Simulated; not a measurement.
# Lu2Br2O2P, PBE: a self-consistent calculation at fixed positions

Program: an electronic-structure code (development build), plane waves with its own PAW datasets. The cell is a crystal's, with a point defect. It was generated, and needn't be a real material.

## Input

Lengths are in Å, energies in eV and positions fractional. Keys for the starting density, mixing and convergence are left out.

```yaml
crystal:
  lattice:
    - [4.031116, -0.073064, -0.051797]
    - [-0.073064, 3.90813, 0.099554]
    - [-0.114943, 0.22092, 8.778862]
  atoms:
    - { symbol: Lu, position: [0.700855, 0.781899, 0.376039] }
    - { symbol: Lu, position: [0.299917, 0.270156, 0.578005] }
    - { symbol: Br, position: [0.254009, 0.309814, 0.156411] }
    - { symbol: Br, position: [0.666111, 0.707716, 0.808567] }
    - { symbol: O, position: [0.838789, 0.304553, 0.530176] }
    - { symbol: O, position: [0.259101, 0.807891, 0.509951] }
    - { symbol: P, position: [0.768361, 0.204123, 0.995418] }
kpoints:
  mp_grid: { grid: [5, 5, 2], shift: [0.0, 0.0, 0.0] }
magnetization:
  spin_polarized: false
scf:
  occupations: { method: fermi_dirac }
  lower_state_search: "off"
hamiltonian:
  pseudopotentials: { kind: paw }
  xc: pbe
total_charge: 1
basis:
  ecutwfc: 420
```

## Result

- Free energy: -36936.1337 eV per cell, -5276.5905 eV per atom (its zero depends on the PAW datasets)
- Energy extrapolated to zero smearing: -36936.0809 eV per cell
- Valence electrons: 80
- k-points at the start of the run: 26
- Spin: not polarised

Electrons near each atom are the smooth valence density's integral over a sphere (radii in Å: Lu 1.40, Br 1.40, O 0.95, P 1.39). The spheres may overlap, only waves up to 11 Å⁻¹ are summed, and the values aren't ionic charges.

| Atom | Electrons |
|---|---|
| Lu 1 | 22.75 |
| Lu 2 | 23.60 |
| Br 3 | 6.04 |
| Br 4 | 6.03 |
| O 5 | 5.77 |
| O 6 | 5.81 |
| P 7 | 4.10 |

Long-wave Fourier components of the smooth valence density, as its integral over the cell times exp(-iG·r), in electrons:

| h k l | d, Å | Re | Im |
|---|---|---|---|
| 0 0 1 | 8.768 | -39.0 | -3.14 |
| 0 0 2 | 4.384 | 19.8 | -0.29 |
| 1 0 0 | 4.028 | -11.5 | 1.32 |
| 0 1 0 | 3.902 | -0.34 | -2.64 |
| 1 0 -1 | 3.695 | -7.85 | 5.37 |
| 0 1 1 | 3.633 | 15.0 | -3.22 |
| 1 0 1 | 3.627 | 20.9 | 5.43 |
| 0 1 -1 | 3.501 | -17.1 | 4.38 |
| 1 0 -2 | 3.003 | 33.5 | -6.53 |
| 0 1 2 | 2.990 | -35.7 | -5.60 |
| 1 0 2 | 2.931 | -32.6 | -11.2 |
| 0 0 3 | 2.923 | -1.79 | 6.39 |
| 1 -1 0 | 2.854 | 25.9 | 6.79 |
| 0 1 -2 | 2.845 | 35.2 | -16.9 |

This state isn't known to be the ground state.
